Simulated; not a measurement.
# CeAg2Ge2, r2SCAN: a self-consistent calculation at fixed positions

Program: an electronic-structure code (development build), plane waves with its own PAW datasets. The cell is a known structure type with other elements put in, then strained and with its atoms displaced. It was generated, and needn't be a real material.

## Input

Lengths are in Å, energies in eV and positions fractional. Keys for the starting density, mixing and convergence are left out.

```yaml
crystal:
  lattice:
    - [0.011671, 4.457616, -0.014691]
    - [4.43988, 0.011671, -0.005393]
    - [2.232576, 2.253168, -5.528128]
  atoms:
    - { symbol: Ce, position: [0.063114, 0.977807, 0.962694] }
    - { symbol: Ag, position: [0.751033, 0.252209, 0.492262] }
    - { symbol: Ag, position: [0.219293, 0.714903, 0.493052] }
    - { symbol: Ge, position: [0.368669, 0.374818, 0.253001] }
    - { symbol: Ge, position: [0.619863, 0.637405, 0.762993] }
kpoints:
  mp_grid: { grid: [5, 5, 3], shift: [0.5, 0.5, 0.0] }
magnetization:
  spin_polarized: false
scf:
  occupations: { method: methfessel_paxton, width: 0.0173 }
  lower_state_search: standard
hamiltonian:
  pseudopotentials: { kind: paw }
  xc: r2scan
basis:
  ecutwfc: 500
```

## Result

- Free energy: -30404.6487 eV per cell, -6080.9297 eV per atom (its zero depends on the PAW datasets)
- Energy extrapolated to zero smearing: -30404.6488 eV per cell
- Valence electrons: 78
- k-points at the start of the run: 38
- Spin: not polarised

Electrons near each atom are the smooth valence density's integral over a sphere (radii in Å: Ce 1.40, Ag 1.40, Ge 1.40). The spheres may overlap, only waves up to 11 Å⁻¹ are summed, and the values aren't ionic charges.

| Atom | Electrons |
|---|---|
| Ce 1 | 9.19 |
| Ag 2 | 18.20 |
| Ag 3 | 18.23 |
| Ge 4 | 13.04 |
| Ge 5 | 13.00 |

Long-wave Fourier components of the smooth valence density, as its integral over the cell times exp(-iG·r), in electrons:

| h k l | d, Å | Re | Im |
|---|---|---|---|
| 0 0 1 | 5.518 | -24.1 | 0.46 |
| 1 0 1 | 4.143 | -12.7 | -1.33 |
| 1 0 0 | 4.124 | -6.62 | -2.99 |
| 0 1 1 | 4.122 | -7.22 | 4.57 |
| 0 1 0 | 4.115 | -12.1 | 1.20 |
| 1 1 1 | 3.154 | -0.19 | -7.33 |
| 1 -1 0 | 3.138 | -2.27 | -0.73 |
| 1 0 2 | 2.846 | 18.7 | -0.07 |
| 0 1 2 | 2.836 | 12.4 | 0.20 |
| 0 1 -1 | 2.829 | 20.3 | -0.04 |
| 1 0 -1 | 2.828 | 13.6 | -1.43 |
| 0 0 2 | 2.759 | 8.57 | 5.82 |
| 1 1 2 | 2.746 | 27.8 | 7.21 |
| 1 -1 1 | 2.731 | 27.0 | -0.27 |

This state isn't known to be the ground state.
